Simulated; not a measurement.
# Pb2Bi2Cl2O4, a composed functional: a self-consistent calculation at fixed positions

Program: an electronic-structure code (development build), plane waves with its own PAW datasets. The cell is strained, with displaced atoms. It was generated, and needn't be a real material.

## Input

Lengths are in Å, energies in eV and positions fractional. Keys for the starting density, mixing and convergence are left out.

```yaml
crystal:
  lattice:
    - [-5.475543, 0.083253, -0.003456]
    - [0.082484, -5.666128, -0.01664]
    - [2.741587, -0.023084, 6.291602]
  atoms:
    - { symbol: Pb, position: [0.345962, 0.740436, 0.750949] }
    - { symbol: Pb, position: [0.615469, 0.250918, 0.240424] }
    - { symbol: Bi, position: [0.087385, 0.747057, 0.156446] }
    - { symbol: Bi, position: [0.919159, 0.24419, 0.811019] }
    - { symbol: Cl, position: [0.738863, 0.733546, 0.478887] }
    - { symbol: Cl, position: [0.232088, 0.26748, 0.502519] }
    - { symbol: O, position: [0.728619, 0.989073, 0.012155] }
    - { symbol: O, position: [0.257722, 0.505927, 0.005929] }
    - { symbol: O, position: [0.251222, 0.999724, 0.014633] }
    - { symbol: O, position: [0.744648, 0.480249, 0.99551] }
kpoints:
  mp_grid: { grid: [3, 2, 2], shift: [0, 0, 0] }
magnetization:
  spin_polarized: false
scf:
  occupations: { method: fermi_dirac }
hamiltonian:
  pseudopotentials: { kind: paw }
  xc:
    exchange: pbe
    correlation: pbe
    exx: [{ coeff: 0.18, omega: 0.721 }, { coeff: 0.074 }]
basis:
  ecutwfc: 420
```

## Result

The hybrid ran on the mesh above. Its free energy and density were then corrected to a 4×3×3 mesh, by adding the change that a PBE run showed between the two meshes.

- Free energy: -53042.4459 eV per cell, -5304.2446 eV per atom (its zero depends on the PAW datasets)
- Valence electrons: 96
- k-points at the start of the run: 8
- Spin: not polarised

Electrons near each atom are the smooth valence density's integral over a sphere (radii in Å: Pb 1.40, Bi 1.40, Cl 1.28, O 0.95). The spheres may overlap, only waves up to 11 Å⁻¹ are summed, and the values aren't ionic charges.

| Atom | Electrons |
|---|---|
| Pb 1 | 11.80 |
| Pb 2 | 11.84 |
| Bi 3 | 12.82 |
| Bi 4 | 12.58 |
| Cl 5 | 6.21 |
| Cl 6 | 6.21 |
| O 7 | 5.59 |
| O 8 | 5.67 |
| O 9 | 5.69 |
| O 10 | 5.61 |

Long-wave Fourier components of the smooth valence density, as its integral over the cell times exp(-iG·r), in electrons:

| h k l | d, Å | Re | Im |
|---|---|---|---|
| 0 0 1 | 6.290 | 23.0 | -0.60 |
| 0 1 0 | 5.664 | -1.73 | -0.08 |
| 1 0 -1 | 5.022 | 0.84 | -3.90 |
| 1 0 0 | 5.017 | 4.50 | -2.07 |
| 0 1 -1 | 4.221 | 1.61 | 2.08 |
| 0 1 1 | 4.197 | 0.62 | 0.49 |
| 1 -1 0 | 3.812 | -14.5 | 0.08 |
| 1 -1 -1 | 3.805 | 12.2 | -1.07 |
| 1 1 -1 | 3.712 | -11.8 | -0.25 |
| 1 1 0 | 3.701 | 14.6 | 1.29 |
| 1 0 -2 | 3.331 | 9.90 | 0.94 |
| 1 0 1 | 3.326 | 9.96 | 1.76 |
| 0 0 2 | 3.145 | 1.25 | -3.49 |
| 1 -1 1 | 2.897 | -32.3 | -2.97 |

This state isn't known to be the ground state.
